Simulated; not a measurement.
# Co3In3Sm3, r2SCAN: a self-consistent calculation at fixed positions

Program: an electronic-structure code (development build), plane waves with its own PAW datasets. The cell is a known structure type with other elements put in, at an estimated volume. It was generated, and needn't be a real material.

## Input

Lengths are in Å, energies in eV and positions fractional. Keys for the starting density, mixing and convergence are left out.

```yaml
crystal:
  lattice:
    - [3.751429, 6.497662, 0.0]
    - [-3.751429, 6.497662, 0.0]
    - [0.0, 0.0, 4.551964]
  atoms:
    - { symbol: Co, position: [0.2444, 0.7556, 0.5] }
    - { symbol: Co, position: [0.7556, 0.0, 0.5] }
    - { symbol: Co, position: [0.0, 0.2444, 0.5] }
    - { symbol: In, position: [0.0, 0.0, 0.0] }
    - { symbol: In, position: [0.3333, 0.3334, 0.5] }
    - { symbol: In, position: [0.6667, 0.6666, 0.5] }
    - { symbol: Sm, position: [0.57582, 0.42418, 0.0] }
    - { symbol: Sm, position: [0.42418, 0.0, 0.0] }
    - { symbol: Sm, position: [0.0, 0.57582, 0.0] }
kpoints:
  mp_grid: { grid: [3, 3, 4], shift: [0.0, 0.0, 0.0] }
magnetization:
  spin_polarized: false
scf:
  occupations: { method: gaussian, width: 0.1018 }
  lower_state_search: standard
hamiltonian:
  pseudopotentials: { kind: paw }
  xc: r2scan
basis:
  ecutwfc: 500
```

## Result

- Free energy: -56986.9899 eV per cell, -6331.8878 eV per atom (its zero depends on the PAW datasets)
- Valence electrons: 138
- Spin: not polarised

Electrons near each atom are the smooth valence density's integral over a sphere (radii in Å: Co 1.39, In 1.40, Sm 1.40). The spheres may overlap, only waves up to 11 Å⁻¹ are summed, and the values aren't ionic charges.

| Atom | Electrons |
|---|---|
| Co 1 | 16.16 |
| Co 2 | 16.16 |
| Co 3 | 16.16 |
| In 4 | 11.49 |
| In 5 | 11.60 |
| In 6 | 11.60 |
| Sm 7 | 13.63 |
| Sm 8 | 13.64 |
| Sm 9 | 13.63 |

Long-wave Fourier components of the smooth valence density, as its integral over the cell times exp(-iG·r), in electrons:

| h k l | d, Å | Re | Im |
|---|---|---|---|
| 0 1 0 | 6.498 | 6.36 | 0.00 |
| 1 1 0 | 6.498 | 6.37 | 0.00 |
| 1 0 0 | 6.498 | 6.37 | 0.00 |
| 0 0 1 | 4.552 | -19.2 | 0.00 |
| 1 2 0 | 3.751 | 1.56 | 8.94 |
| 1 -1 0 | 3.751 | 1.56 | 8.94 |
| 2 1 0 | 3.751 | 1.57 | -8.94 |
| 0 1 1 | 3.728 | -4.97 | 0.00 |
| 0 1 -1 | 3.728 | -4.97 | 0.00 |
| 1 1 1 | 3.728 | -4.98 | 0.01 |
| 1 1 -1 | 3.728 | -4.98 | 0.00 |
| 1 0 1 | 3.728 | -4.98 | 0.01 |
| 1 0 -1 | 3.728 | -4.98 | 0.00 |
| 0 2 0 | 3.249 | 6.99 | 0.00 |

This state isn't known to be the ground state.
